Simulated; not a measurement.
# K6B2P4, a composed functional: a self-consistent calculation at fixed positions

Program: an electronic-structure code (development build), plane waves with its own PAW datasets. The cell is disordered. It was generated, and needn't be a real material.

## Input

Lengths are in Å, energies in eV and positions fractional. Keys for the starting density, mixing and convergence are left out.

```yaml
crystal:
  lattice:
    - [7.460132, -0.546546, 0.519901]
    - [0.927255, 6.480882, 2.41768]
    - [-1.294419, 0.522402, 8.127733]
  atoms:
    - { symbol: K, position: [0.193351, 0.497389, 0.929294] }
    - { symbol: K, position: [0.063439, 0.012532, 0.258388] }
    - { symbol: K, position: [0.54301, 0.540059, 0.520381] }
    - { symbol: K, position: [0.475578, 0.066999, 0.879123] }
    - { symbol: B, position: [0.001558, 0.873341, 0.633253] }
    - { symbol: B, position: [0.723958, 0.925095, 0.418918] }
    - { symbol: K, position: [0.029625, 0.30436, 0.595625] }
    - { symbol: K, position: [0.811329, 0.619469, 0.146629] }
    - { symbol: P, position: [0.319139, 0.869591, 0.622148] }
    - { symbol: P, position: [0.321706, 0.717326, 0.159236] }
    - { symbol: P, position: [0.774421, 0.344821, 0.918868] }
    - { symbol: P, position: [0.738936, 0.748431, 0.74125] }
kpoints:
  mp_grid: { grid: [3, 3, 3], shift: [0.0, 0.5, 0.0] }
magnetization:
  spin_polarized: false
scf:
  occupations: { method: fermi_dirac }
  lower_state_search: "off"
hamiltonian:
  pseudopotentials: { kind: paw }
  xc: { exchange: { rpbe: 0.62, rpw86: 0.38 }, correlation: pbesol }
basis:
  ecutwfc: 420
```

## Result

- Free energy: -12673.5345 eV per cell, -1056.1279 eV per atom (its zero depends on the PAW datasets)
- Energy extrapolated to zero smearing: -12673.3588 eV per cell
- Valence electrons: 80
- k-points at the start of the run: 14
- Spin: not polarised

Electrons near each atom are the smooth valence density's integral over a sphere (radii in Å: K 1.40, B 1.15, P 1.39). The spheres may overlap, only waves up to 11 Å⁻¹ are summed, and the values aren't ionic charges.

| Atom | Electrons |
|---|---|
| K 1 | 7.88 |
| K 2 | 7.89 |
| K 3 | 7.90 |
| K 4 | 7.87 |
| B 5 | 2.22 |
| B 6 | 2.08 |
| K 7 | 7.83 |
| K 8 | 7.84 |
| P 9 | 4.12 |
| P 10 | 4.15 |
| P 11 | 4.19 |
| P 12 | 4.20 |

Long-wave Fourier components of the smooth valence density, as the integral over the cell of the density times exp(-iG·r), in electrons:

| h k l | d, Å | Re | Im |
|---|---|---|---|
| 0 0 1 | 7.559 | 1.77 | 6.46 |
| 1 0 0 | 7.399 | 4.05 | -0.47 |
| 0 1 0 | 6.399 | -4.76 | 6.95 |
| 0 1 1 | 6.230 | 3.71 | -2.92 |
| 1 0 -1 | 5.691 | -2.57 | 5.43 |
| 1 1 0 | 5.197 | -2.08 | -11.1 |
| 1 0 1 | 4.959 | 0.70 | -8.53 |
| 1 1 1 | 4.808 | -13.5 | 0.61 |
| 1 -1 -1 | 4.724 | -8.94 | 4.24 |
| 1 -1 0 | 4.547 | 2.82 | 1.08 |
| 0 1 -1 | 4.149 | -9.40 | 2.10 |
| 0 1 2 | 4.012 | -5.58 | 0.36 |
| 1 1 -1 | 3.898 | -7.08 | 18.7 |
| 0 0 2 | 3.779 | 2.84 | -4.92 |

This state isn't known to be the ground state.
